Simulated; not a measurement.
# Cd2Pd2Sn3Sb3, a composed functional: a self-consistent calculation at fixed positions

Program: an electronic-structure code (development build), plane waves with its own PAW datasets. The cell is a stack of two films. It was generated, and needn't be a real material.

## Input

Lengths are in Å, energies in eV and positions fractional. Keys for the starting density, mixing and convergence are left out.

```yaml
crystal:
  lattice:
    - [3.232313, 0.010108, -0.004822]
    - [0.013287, 4.371884, -0.006668]
    - [-0.02067, -0.021743, 14.254466]
  atoms:
    - { symbol: Cd, position: [0.302038, 0.729128, 0.047351] }
    - { symbol: Cd, position: [0.30032, 0.751126, 0.221468] }
    - { symbol: Pd, position: [0.813394, 0.245785, 0.136859] }
    - { symbol: Pd, position: [0.787791, 0.22096, 0.301206] }
    - { symbol: Sn, position: [0.553688, 0.550862, 0.459597] }
    - { symbol: Sn, position: [0.541919, 0.082587, 0.671989] }
    - { symbol: Sn, position: [0.563211, 0.568696, 0.884248] }
    - { symbol: Sb, position: [0.079575, 0.07853, 0.453605] }
    - { symbol: Sb, position: [0.110926, 0.574538, 0.670084] }
    - { symbol: Sb, position: [0.060385, 0.05049, 0.89198] }
kpoints:
  mp_grid: { grid: [6, 4, 2], shift: [0.5, 0.0, 0.5] }
magnetization:
  spin_polarized: false
scf:
  occupations: { method: gaussian, width: 0.0528 }
  lower_state_search: "off"
hamiltonian:
  pseudopotentials: { kind: paw }
  xc: { exchange: { rpbe: 0.9, slater: 0.1 }, correlation: vwn5 }
basis:
  ecutwfc: 420
```

## Result

- Free energy: -68411.4972 eV per cell, -6841.1497 eV per atom (its zero depends on the PAW datasets)
- Energy extrapolated to zero smearing: -68411.4932 eV per cell
- Valence electrons: 163
- k-points at the start of the run: 24
- Spin: not polarised

Electrons near each atom are the smooth valence density's integral over a sphere (radii in Å: Cd 1.40, Pd 1.40, Sn 1.40, Sb 1.40). The spheres may overlap, only waves up to 11 Å⁻¹ are summed, and the values aren't ionic charges.

| Atom | Electrons |
|---|---|
| Cd 1 | 19.03 |
| Cd 2 | 18.87 |
| Pd 3 | 17.36 |
| Pd 4 | 17.59 |
| Sn 5 | 12.58 |
| Sn 6 | 12.56 |
| Sn 7 | 12.65 |
| Sb 8 | 13.54 |
| Sb 9 | 13.44 |
| Sb 10 | 13.45 |

Long-wave Fourier components of the smooth valence density, as its integral over the cell times exp(-iG·r), in electrons:

| h k l | d, Å | Re | Im |
|---|---|---|---|
| 0 0 1 | 14.254 | 9.12 | -19.8 |
| 0 0 2 | 7.127 | -5.50 | -6.01 |
| 0 0 3 | 4.752 | -2.86 | 2.93 |
| 0 1 0 | 4.372 | 1.25 | 2.28 |
| 0 1 -1 | 4.183 | 4.38 | 18.6 |
| 0 1 1 | 4.176 | -5.72 | 12.5 |
| 0 1 -2 | 3.732 | -11.5 | 4.55 |
| 0 1 2 | 3.722 | 6.21 | 14.0 |
| 0 0 4 | 3.564 | -9.32 | 28.5 |
| 1 0 0 | 3.232 | -1.44 | -9.01 |
| 0 1 -3 | 3.222 | 3.53 | -1.19 |
| 0 1 3 | 3.212 | -2.36 | 5.36 |
| 1 0 -1 | 3.154 | -7.16 | -6.38 |
| 1 0 1 | 3.150 | 3.85 | -10.1 |

This state isn't known to be the ground state.
